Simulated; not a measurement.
# O8Mg2Na4Si2, PBEsol: a self-consistent calculation at fixed positions

Program: an electronic-structure code (development build), plane waves with its own PAW datasets. The cell matches entry 2106243 of the Crystallography Open Database, at 0.990 times its volume per atom.

## Input

Lengths are in Å, energies in eV and positions fractional. Keys for the starting density, mixing and convergence are left out.

```yaml
crystal:
  lattice:
    - [6.990516, 0.0, 0.0]
    - [0.0, 5.46486, 0.0]
    - [0.00274, 0.0, 5.241642]
  atoms:
    - { symbol: O, position: [0.71678, 0.60026, 0.43548] }
    - { symbol: O, position: [0.21678, 0.39974, 0.93548] }
    - { symbol: O, position: [0.27791, 0.71452, 0.31204] }
    - { symbol: O, position: [0.77791, 0.28548, 0.81204] }
    - { symbol: Mg, position: [0.0, 0.18612, 0.0] }
    - { symbol: Mg, position: [0.5, 0.81388, 0.5] }
    - { symbol: O, position: [0.93827, 0.21182, 0.36245] }
    - { symbol: O, position: [0.43827, 0.78818, 0.86245] }
    - { symbol: O, position: [0.55832, 0.15553, 0.42645] }
    - { symbol: O, position: [0.05832, 0.84447, 0.92645] }
    - { symbol: Na, position: [0.49469, 0.18565, 0.98922] }
    - { symbol: Na, position: [0.99469, 0.81435, 0.48922] }
    - { symbol: Na, position: [0.7499, 0.6718, 0.98468] }
    - { symbol: Na, position: [0.2499, 0.3282, 0.48468] }
    - { symbol: Si, position: [0.24768, 0.68748, 0.00561] }
    - { symbol: Si, position: [0.74768, 0.31252, 0.50561] }
kpoints:
  mp_grid: { grid: [3, 4, 4], shift: [0.0, 0.0, 0.0] }
magnetization:
  spin_polarized: false
scf:
  occupations: { method: tetrahedron }
  lower_state_search: "off"
hamiltonian:
  pseudopotentials: { kind: paw }
  xc: pbesol
basis:
  ecutwfc: 420
```

## Result

- Free energy: -15476.6360 eV per cell, -967.2897 eV per atom (its zero depends on the PAW datasets)
- Valence electrons: 112
- k-points at the start of the run: 21
- Spin: not polarised

Electrons near each atom are the smooth valence density's integral over a sphere (radii in Å: O 0.95, Mg 1.40, Na 1.40, Si 1.40). The spheres may overlap, only waves up to 11 Å⁻¹ are summed, and the values aren't ionic charges.

| Atom | Electrons |
|---|---|
| O 1 | 5.84 |
| O 2 | 5.84 |
| O 3 | 5.86 |
| O 4 | 5.86 |
| Mg 5 | 10.02 |
| Mg 6 | 10.02 |
| O 7 | 5.84 |
| O 8 | 5.84 |
| O 9 | 5.83 |
| O 10 | 5.83 |
| Na 11 | 8.49 |
| Na 12 | 8.49 |
| Na 13 | 8.40 |
| Na 14 | 8.40 |
| Si 15 | 7.36 |
| Si 16 | 7.36 |

Long-wave Fourier components of the smooth valence density, as its integral over the cell times exp(-iG·r), in electrons:

| h k l | d, Å | Re | Im |
|---|---|---|---|
| 0 1 0 | 5.465 | 0.91 | 0.00 |
| 1 1 0 | 4.305 | 1.17 | -5.53 |
| 1 -1 0 | 4.305 | -1.17 | 5.53 |
| 1 0 1 | 4.195 | 4.07 | -2.52 |
| 1 0 -1 | 4.193 | 8.84 | 0.50 |
| 0 1 1 | 3.783 | 0.06 | -7.28 |
| 0 1 -1 | 3.783 | -0.06 | -7.28 |
| 2 0 0 | 3.495 | 8.53 | 0.57 |
| 1 1 1 | 3.328 | 3.00 | -2.61 |
| 1 -1 1 | 3.328 | 3.00 | -2.61 |
| 1 1 -1 | 3.326 | 0.65 | -1.11 |
| 1 -1 -1 | 3.326 | 0.65 | -1.11 |
| 2 1 0 | 2.945 | 31.6 | 0.78 |
| 2 -1 0 | 2.945 | 31.6 | 0.78 |

This state isn't known to be the ground state.
